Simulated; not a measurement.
# Ir, PBE: a self-consistent calculation at fixed positions

Program: an electronic-structure code (development build), plane waves with its own PAW datasets. The system is an isolated atom, molecule or cluster in a periodic box.

## Input

Lengths are in Å, energies in eV and positions fractional. Keys for the starting density, mixing and convergence are left out.

```yaml
crystal:
  lattice:
    - [8.377884, 0.0, 0.0]
    - [0.0, 6.27829, 0.0]
    - [0.0, 0.0, 5.665557]
  atoms:
    - { symbol: Ir, position: [0.519786, 0.375875, 0.064016] }
kpoints:
  mp_grid: { grid: [1, 1, 1], shift: [0.0, 0.0, 0.0] }
magnetization:
  spin_polarized: false
scf:
  occupations: { method: fermi_dirac }
  lower_state_search: "off"
hamiltonian:
  pseudopotentials: { kind: paw }
  xc: pbe
basis:
  ecutwfc: 420
```

## Result

- Free energy: -11927.3304 eV per cell, -11927.3304 eV per atom (its zero depends on the PAW datasets)
- Energy extrapolated to zero smearing: -11926.9975 eV per cell
- Valence electrons: 17
- k-points at the start of the run: 1
- Spin: not polarised

Electrons near each atom are the smooth valence density's integral over a sphere (radii in Å: Ir 1.40). The spheres may overlap, only waves up to 11 Å⁻¹ are summed, and the values aren't ionic charges.

| Atom | Electrons |
|---|---|
| Ir 1 | 15.24 |

Long-wave Fourier components of the smooth valence density, as its integral over the cell times exp(-iG·r), in electrons:

| h k l | d, Å | Re | Im |
|---|---|---|---|
| 1 0 0 | 8.378 | -15.6 | 1.95 |
| 0 1 0 | 6.278 | -10.5 | -10.4 |
| 0 0 1 | 5.666 | 13.1 | -5.59 |
| 1 1 0 | 5.024 | 10.9 | 8.38 |
| 1 -1 0 | 5.024 | 8.49 | -10.8 |
| 1 0 1 | 4.693 | -11.5 | 6.69 |
| 1 0 -1 | 4.693 | -12.8 | -3.65 |
| 0 1 1 | 4.206 | -11.7 | -4.65 |
| 0 1 -1 | 4.206 | -4.78 | -11.7 |
| 2 0 0 | 4.189 | 12.3 | -3.12 |
| 1 1 1 | 3.759 | 11.4 | 2.96 |
| 1 1 -1 | 3.759 | 5.80 | 10.3 |
| 1 -1 1 | 3.759 | 3.09 | -11.4 |
| 1 -1 -1 | 3.759 | 10.4 | -5.68 |

This state isn't known to be the ground state.
